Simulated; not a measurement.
# V2O2Cl2, CAM-B3LYP: a self-consistent calculation at fixed positions

Program: an electronic-structure code (development build), plane waves with its own PAW datasets. The cell is a known structure type with other elements put in, then strained and with its atoms displaced. It was generated, and needn't be a real material.

## Input

Lengths are in Å, energies in eV and positions fractional. Keys for the starting density, mixing and convergence are left out.

```yaml
crystal:
  lattice:
    - [3.564525, 0.07257, -0.012351]
    - [0.064977, 3.338401, -0.040878]
    - [-0.027565, -0.101893, 8.049888]
  atoms:
    - { symbol: V, position: [0.302491, 0.246893, 0.10546], spin: 2.0 }
    - { symbol: V, position: [0.759541, 0.68172, 0.90278], spin: -2.0 }
    - { symbol: O, position: [0.242322, 0.729377, 0.966007], spin: 0.0 }
    - { symbol: O, position: [0.739538, 0.239395, 0.019756], spin: 0.0 }
    - { symbol: Cl, position: [0.259307, 0.643345, 0.306108], spin: 0.0 }
    - { symbol: Cl, position: [0.801151, 0.204495, 0.650117], spin: 0.0 }
kpoints:
  mp_grid: { grid: [3, 3, 1], shift: [0, 0, 0] }
magnetization:
  spin_polarized: true
scf:
  occupations: { method: methfessel_paxton, width: 0.0853 }
hamiltonian:
  pseudopotentials: { kind: paw }
  xc: cam_b3lyp
basis:
  ecutwfc: 420
```

## Result

The hybrid ran on the mesh above. Its free energy and density were then corrected to a 5×5×3 mesh, by adding the change that a BLYP run showed between the two meshes.

- Free energy: -9149.9016 eV per cell, -1524.9836 eV per atom (its zero depends on the PAW datasets)
- Valence electrons: 52
- k-points at the start of the run: 5
- Spin: collinear
- Total spin moment of the cell: about 0.0 μB

Electrons near each atom are the smooth valence density's integral over a sphere (radii in Å: V 1.40, O 0.95, Cl 1.28). The spheres may overlap, only waves up to 11 Å⁻¹ are summed, and the values aren't ionic charges. The spin moments are the program's own, from other spheres that don't overlap.

| Atom | Electrons | Spin moment, μB |
|---|---|---|
| V 1 | 13.42 | 1.29 |
| V 2 | 13.26 | -1.36 |
| O 3 | 5.97 | 0.01 |
| O 4 | 6.04 | -0.01 |
| Cl 5 | 6.40 | 0.01 |
| Cl 6 | 6.21 | -0.01 |

Long-wave Fourier components of the smooth valence density, as its integral over the cell times exp(-iG·r), in electrons:

| h k l | d, Å | Re | Im |
|---|---|---|---|
| 0 0 1 | 8.048 | 24.5 | -0.73 |
| 0 0 2 | 4.024 | 10.3 | -1.05 |
| 1 0 0 | 3.562 | -1.41 | 0.18 |
| 0 1 0 | 3.336 | -5.24 | -1.61 |
| 1 0 -1 | 3.265 | 12.7 | -3.58 |
| 1 0 1 | 3.250 | -17.6 | 3.14 |
| 0 1 -1 | 3.109 | 2.57 | -0.19 |
| 0 1 1 | 3.055 | -8.29 | 1.38 |
| 0 0 3 | 2.683 | 7.71 | 3.78 |
| 1 0 -2 | 2.675 | 6.21 | 0.48 |
| 1 0 2 | 2.659 | -7.65 | 4.47 |
| 0 1 -2 | 2.600 | 19.9 | 4.56 |
| 0 1 2 | 2.537 | -19.7 | -5.51 |
| 1 1 0 | 2.485 | -1.04 | 2.28 |

This state isn't known to be the ground state. A hybrid can settle in a wrong state on a partly filled d or f shell, so these values are doubtful.
